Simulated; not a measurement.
# C5NH5, PBE: a self-consistent calculation at fixed positions

Program: an electronic-structure code (development build), plane waves with its own PAW datasets. The system is an isolated atom, molecule or cluster in a periodic box.

## Input

Lengths are in Å, energies in eV and positions fractional. Keys for the starting density, mixing and convergence are left out.

```yaml
crystal:
  lattice:
    - [14.323825, 0.0, 0.0]
    - [0.0, 14.868414, 0.0]
    - [0.0, 0.0, 13.565439]
  atoms:
    - { symbol: C, position: [0.542932162, 0.414355494, 0.521730283] }
    - { symbol: C, position: [0.580506301, 0.477190229, 0.446329716] }
    - { symbol: C, position: [0.536804817, 0.563879474, 0.443874165] }
    - { symbol: C, position: [0.457657126, 0.584984196, 0.502551912] }
    - { symbol: C, position: [0.430427119, 0.518825062, 0.571762163] }
    - { symbol: "N", position: [0.470656104, 0.435851824, 0.574846514] }
    - { symbol: H, position: [0.578684622, 0.352144995, 0.526081047] }
    - { symbol: H, position: [0.634466523, 0.459546268, 0.402367363] }
    - { symbol: H, position: [0.562479646, 0.606499196, 0.385968898] }
    - { symbol: H, position: [0.42689729, 0.647855005, 0.50030279] }
    - { symbol: H, position: [0.365533477, 0.532558836, 0.614031102] }
kpoints:
  mp_grid: { grid: [1, 1, 1], shift: [0.0, 0.0, 0.0] }
magnetization:
  spin_polarized: false
scf:
  occupations: { method: fixed }
  lower_state_search: "off"
hamiltonian:
  pseudopotentials: { kind: paw }
  xc: pbe
basis:
  ecutwfc: 420
```

## Result

- Free energy: -1717.2567 eV per cell, -156.1142 eV per atom (its zero depends on the PAW datasets)
- Valence electrons: 30
- k-points at the start of the run: 1
- Spin: not polarised

Electrons near each atom are the smooth valence density's integral over a sphere (radii in Å: C 1.06, N 1.02, H 0.66). The spheres may overlap, only waves up to 11 Å⁻¹ are summed, and the values aren't ionic charges.

| Atom | Electrons |
|---|---|
| C 1 | 4.81 |
| C 2 | 4.56 |
| C 3 | 4.58 |
| C 4 | 4.67 |
| C 5 | 4.70 |
| N 6 | 5.49 |
| H 7 | 0.92 |
| H 8 | 0.97 |
| H 9 | 0.89 |
| H 10 | 0.94 |
| H 11 | 0.85 |

Long-wave Fourier components of the smooth valence density, as its integral over the cell times exp(-iG·r), in electrons:

| h k l | d, Å | Re | Im |
|---|---|---|---|
| 0 1 0 | 14.868 | -26.5 | -0.05 |
| 1 0 0 | 14.324 | -27.1 | 0.59 |
| 0 0 1 | 13.565 | -27.1 | 1.59 |
| 1 1 0 | 10.316 | 25.3 | -0.43 |
| 1 -1 0 | 10.316 | 22.3 | -0.54 |
| 0 1 1 | 10.021 | 25.4 | -1.41 |
| 0 1 -1 | 10.021 | 22.3 | 1.49 |
| 1 0 1 | 9.849 | 27.4 | -2.16 |
| 1 0 -1 | 9.849 | 21.7 | 0.90 |
| 1 1 1 | 8.211 | -27.3 | 2.10 |
| 1 1 -1 | 8.211 | -18.8 | -1.08 |
| 1 -1 1 | 8.211 | -21.3 | 1.78 |
| 1 -1 -1 | 8.211 | -18.9 | -0.64 |
| 0 2 0 | 7.434 | 17.7 | 0.24 |

This state isn't known to be the ground state.
